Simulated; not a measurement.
# Se4Cm2, a composed functional: a self-consistent calculation at fixed positions

Program: an electronic-structure code (development build), plane waves with its own PAW datasets. The cell is strained, with displaced atoms. It was generated, and needn't be a real material.

## Input

Lengths are in Å, energies in eV and positions fractional. Keys for the starting density, mixing and convergence are left out.

```yaml
crystal:
  lattice:
    - [4.280493, 0.111958, -0.029331]
    - [0.111958, 4.311664, -0.032993]
    - [-0.05993, -0.067411, 8.398891]
  atoms:
    - { symbol: Se, position: [0.002505, 0.021116, 0.986834] }
    - { symbol: Se, position: [0.488712, 0.508628, 0.987112] }
    - { symbol: Se, position: [0.530601, 0.995176, 0.627913] }
    - { symbol: Se, position: [0.985243, 0.523626, 0.377799] }
    - { symbol: Cm, position: [0.561511, 0.036604, 0.253166] }
    - { symbol: Cm, position: [0.943637, 0.458835, 0.746832] }
kpoints:
  mp_grid: { grid: [4, 4, 2], shift: [0.5, 0.5, 0.5] }
magnetization:
  spin_polarized: false
scf:
  occupations: { method: fermi_dirac }
  lower_state_search: "off"
hamiltonian:
  pseudopotentials: { kind: paw }
  xc: { exchange: { pbe: 0.22, slater: 0.78 }, correlation: pbe }
basis:
  ecutwfc: 420
```

## Result

- Free energy: -53055.6028 eV per cell, -8842.6005 eV per atom (its zero depends on the PAW datasets)
- Energy extrapolated to zero smearing: -53054.9230 eV per cell
- Valence electrons: 100
- k-points at the start of the run: 16
- Spin: not polarised

Electrons near each atom are the smooth valence density's integral over a sphere (radii in Å: Se 1.40, Cm 1.40). The spheres may overlap, only waves up to 11 Å⁻¹ are summed, and the values aren't ionic charges.

| Atom | Electrons |
|---|---|
| Se 1 | 14.90 |
| Se 2 | 14.90 |
| Se 3 | 14.89 |
| Se 4 | 14.87 |
| Cm 5 | 15.34 |
| Cm 6 | 15.42 |

Long-wave Fourier components of the smooth valence density, as its integral over the cell times exp(-iG·r), in electrons:

| h k l | d, Å | Re | Im |
|---|---|---|---|
| 0 0 1 | 8.398 | 8.05 | 2.87 |
| 0 1 0 | 4.307 | 0.10 | -4.90 |
| 1 0 0 | 4.276 | 0.39 | 11.9 |
| 0 0 2 | 4.199 | 0.28 | 4.22 |
| 0 1 -1 | 3.856 | -1.33 | 2.96 |
| 1 0 -1 | 3.831 | 0.08 | -8.30 |
| 0 1 1 | 3.809 | 1.55 | -7.76 |
| 1 0 1 | 3.790 | -0.87 | 0.83 |
| 1 1 0 | 3.116 | -16.2 | 0.98 |
| 0 1 -2 | 3.030 | 0.21 | 24.9 |
| 1 0 -2 | 3.016 | -0.52 | -28.9 |
| 0 1 2 | 2.984 | -2.06 | -17.0 |
| 1 0 2 | 2.976 | 1.87 | 12.8 |
| 1 -1 0 | 2.959 | -18.3 | 2.99 |

This state isn't known to be the ground state.
